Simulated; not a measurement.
# TiSe, PBE: a self-consistent calculation at fixed positions

Program: an electronic-structure code (development build), plane waves with its own PAW datasets. The cell is a known structure type with other elements put in, at an estimated volume. It was generated, and needn't be a real material.

## Input

Lengths are in Å, energies in eV and positions fractional. Keys for the starting density, mixing and convergence are left out.

```yaml
crystal:
  lattice:
    - [3.474155, 0.0, 0.0]
    - [0.0, 3.474155, 0.0]
    - [0.0, 0.0, 3.474155]
  atoms:
    - { symbol: Ti, position: [0.5, 0.5, 0.5] }
    - { symbol: Se, position: [0.0, 0.0, 0.0] }
kpoints:
  mp_grid: { grid: [5, 5, 5], shift: [0.0, 0.0, 0.0] }
magnetization:
  spin_polarized: false
scf:
  occupations: { method: fermi_dirac }
  lower_state_search: "off"
hamiltonian:
  pseudopotentials: { kind: paw }
  xc: pbe
basis:
  ecutwfc: 420
```

## Result

- Free energy: -7969.8887 eV per cell, -3984.9443 eV per atom (its zero depends on the PAW datasets)
- Energy extrapolated to zero smearing: -7969.8644 eV per cell
- Valence electrons: 28
- k-points at the start of the run: 10
- Spin: not polarised

Electrons near each atom are the smooth valence density's integral over a sphere (radii in Å: Ti 1.40, Se 1.40). The spheres may overlap, only waves up to 11 Å⁻¹ are summed, and the values aren't ionic charges.

| Atom | Electrons |
|---|---|
| Ti 1 | 10.47 |
| Se 2 | 14.95 |

Long-wave Fourier components of the smooth valence density, as its integral over the cell times exp(-iG·r), in electrons:

| h k l | d, Å | Re | Im |
|---|---|---|---|
| 0 0 1 | 3.474 | 3.82 | 0.00 |
| 0 1 0 | 3.474 | 3.82 | 0.00 |
| 1 0 0 | 3.474 | 3.82 | 0.00 |
| 0 1 1 | 2.457 | 15.4 | 0.00 |
| 0 1 -1 | 2.457 | 15.4 | 0.00 |
| 1 0 1 | 2.457 | 15.4 | 0.00 |
| 1 0 -1 | 2.457 | 15.4 | 0.00 |
| 1 1 0 | 2.457 | 15.4 | 0.00 |
| 1 -1 0 | 2.457 | 15.4 | 0.00 |
| 1 1 1 | 2.006 | 2.93 | 0.00 |
| 1 1 -1 | 2.006 | 2.93 | 0.00 |
| 1 -1 1 | 2.006 | 2.93 | 0.00 |
| 1 -1 -1 | 2.006 | 2.93 | 0.00 |
| 0 0 2 | 1.737 | 10.8 | 0.00 |

This state isn't known to be the ground state.
